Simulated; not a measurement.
# TlSc3B, PBE0: a self-consistent calculation at fixed positions

Program: an electronic-structure code (development build), plane waves with its own PAW datasets. The cell is strained, with displaced atoms. It was generated, and needn't be a real material.

## Input

Lengths are in Å, energies in eV and positions fractional. Keys for the starting density, mixing and convergence are left out.

```yaml
crystal:
  lattice:
    - [4.490493, 0.02197, 0.097637]
    - [0.02197, 4.445084, 0.018231]
    - [0.097637, 0.018231, 4.276504]
  atoms:
    - { symbol: Tl, position: [0.952119, 0.026222, 0.96715] }
    - { symbol: Sc, position: [0.010428, 0.488866, 0.479465] }
    - { symbol: Sc, position: [0.516991, 0.97938, 0.473796] }
    - { symbol: Sc, position: [0.505963, 0.500416, 0.010256] }
    - { symbol: B, position: [0.465341, 0.489775, 0.499539] }
kpoints:
  mp_grid: { grid: [3, 3, 3], shift: [0, 0, 0] }
magnetization:
  spin_polarized: false
scf:
  occupations: { method: fermi_dirac }
hamiltonian:
  pseudopotentials: { kind: paw }
  xc: pbe0
basis:
  ecutwfc: 420
```

## Result

The hybrid ran on the mesh above. Its free energy and density were then corrected to a 4×4×4 mesh, by adding the change that a PBE run showed between the two meshes.

- Free energy: -18009.7837 eV per cell, -3601.9567 eV per atom (its zero depends on the PAW datasets)
- Valence electrons: 49
- k-points at the start of the run: 14
- Spin: not polarised

Electrons near each atom are the smooth valence density's integral over a sphere (radii in Å: Tl 1.40, Sc 1.40, B 1.15). The spheres may overlap, only waves up to 11 Å⁻¹ are summed, and the values aren't ionic charges.

| Atom | Electrons |
|---|---|
| Tl 1 | 11.61 |
| Sc 2 | 9.83 |
| Sc 3 | 9.79 |
| Sc 4 | 9.91 |
| B 5 | 3.32 |

Long-wave Fourier components of the smooth valence density, as its integral over the cell times exp(-iG·r), in electrons:

| h k l | d, Å | Re | Im |
|---|---|---|---|
| 1 0 0 | 4.487 | -1.35 | 2.93 |
| 0 1 0 | 4.445 | -1.21 | -1.22 |
| 0 0 1 | 4.273 | -1.05 | -0.99 |
| 1 1 0 | 3.173 | 2.42 | 1.08 |
| 1 0 1 | 3.166 | 1.59 | 4.65 |
| 1 -1 0 | 3.143 | 1.96 | 5.76 |
| 0 1 1 | 3.093 | 2.58 | 0.26 |
| 0 1 -1 | 3.068 | 1.91 | -3.06 |
| 1 0 -1 | 3.028 | 2.14 | 0.38 |
| 1 1 1 | 2.594 | 20.6 | 2.73 |
| 1 -1 1 | 2.563 | 19.5 | 2.32 |
| 1 1 -1 | 2.503 | 20.2 | -1.94 |
| 1 -1 -1 | 2.502 | 19.5 | -2.06 |
| 2 0 0 | 2.244 | 18.3 | 1.11 |

This state isn't known to be the ground state.
